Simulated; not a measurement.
# MgSnCo4, a composed functional: a self-consistent calculation at fixed positions

Program: an electronic-structure code (development build), plane waves with its own PAW datasets. The cell is a crystal's, with a point defect. It was generated, and needn't be a real material.

## Input

Lengths are in Å, energies in eV and positions fractional. Keys for the starting density, mixing and convergence are left out.

```yaml
crystal:
  lattice:
    - [3.837501, 0.030725, -0.023835]
    - [-1.892142, 3.323999, -0.007296]
    - [-0.030048, -0.027968, 4.880301]
  atoms:
    - { symbol: Mg, position: [0.324633, 0.640951, 0.262499] }
    - { symbol: Sn, position: [0.635096, 0.326829, 0.75416] }
    - { symbol: Co, position: [0.33416, 0.656761, 0.727612] }
    - { symbol: Co, position: [0.629162, 0.31303, 0.252891] }
    - { symbol: Co, position: [0.003763, 0.015667, 0.971481] }
    - { symbol: Co, position: [0.015237, 0.981053, 0.501146] }
kpoints:
  mp_grid: { grid: [5, 5, 4], shift: [0.0, 0.5, 0.0] }
magnetization:
  spin_polarized: false
scf:
  occupations: { method: fermi_dirac }
  lower_state_search: "off"
hamiltonian:
  pseudopotentials: { kind: paw }
  xc: { exchange: slater, correlation: pbe }
basis:
  ecutwfc: 420
```

## Result

- Free energy: -27844.8949 eV per cell, -4640.8158 eV per atom (its zero depends on the PAW datasets)
- Energy extrapolated to zero smearing: -27844.7502 eV per cell
- Valence electrons: 92
- k-points at the start of the run: 51
- Spin: not polarised

Electrons near each atom are the smooth valence density's integral over a sphere (radii in Å: Mg 1.40, Sn 1.40, Co 1.39). The spheres may overlap, only waves up to 11 Å⁻¹ are summed, and the values aren't ionic charges.

| Atom | Electrons |
|---|---|
| Mg 1 | 10.34 |
| Sn 2 | 13.58 |
| Co 3 | 17.98 |
| Co 4 | 17.34 |
| Co 5 | 17.41 |
| Co 6 | 17.48 |

Long-wave Fourier components of the smooth valence density, as its integral over the cell times exp(-iG·r), in electrons:

| h k l | d, Å | Re | Im |
|---|---|---|---|
| 0 0 1 | 4.880 | -3.01 | 5.18 |
| 1 0 0 | 3.350 | 1.32 | -3.52 |
| 0 1 0 | 3.339 | 5.02 | -2.95 |
| 1 -1 0 | 3.304 | 8.76 | -3.43 |
| 1 0 -1 | 2.783 | -6.38 | 0.23 |
| 0 1 -1 | 2.770 | 10.0 | -5.52 |
| 1 -1 -1 | 2.742 | 9.61 | -0.45 |
| 0 1 1 | 2.741 | -7.76 | -3.30 |
| 1 0 1 | 2.741 | 8.30 | 5.42 |
| 1 -1 1 | 2.730 | -7.54 | 3.36 |
| 0 0 2 | 2.440 | -13.4 | 2.41 |
| 1 0 -2 | 1.988 | 37.2 | -2.67 |
| 0 1 -2 | 1.981 | 30.3 | -2.22 |
| 1 -1 -2 | 1.967 | 27.9 | -4.95 |

This state isn't known to be the ground state.
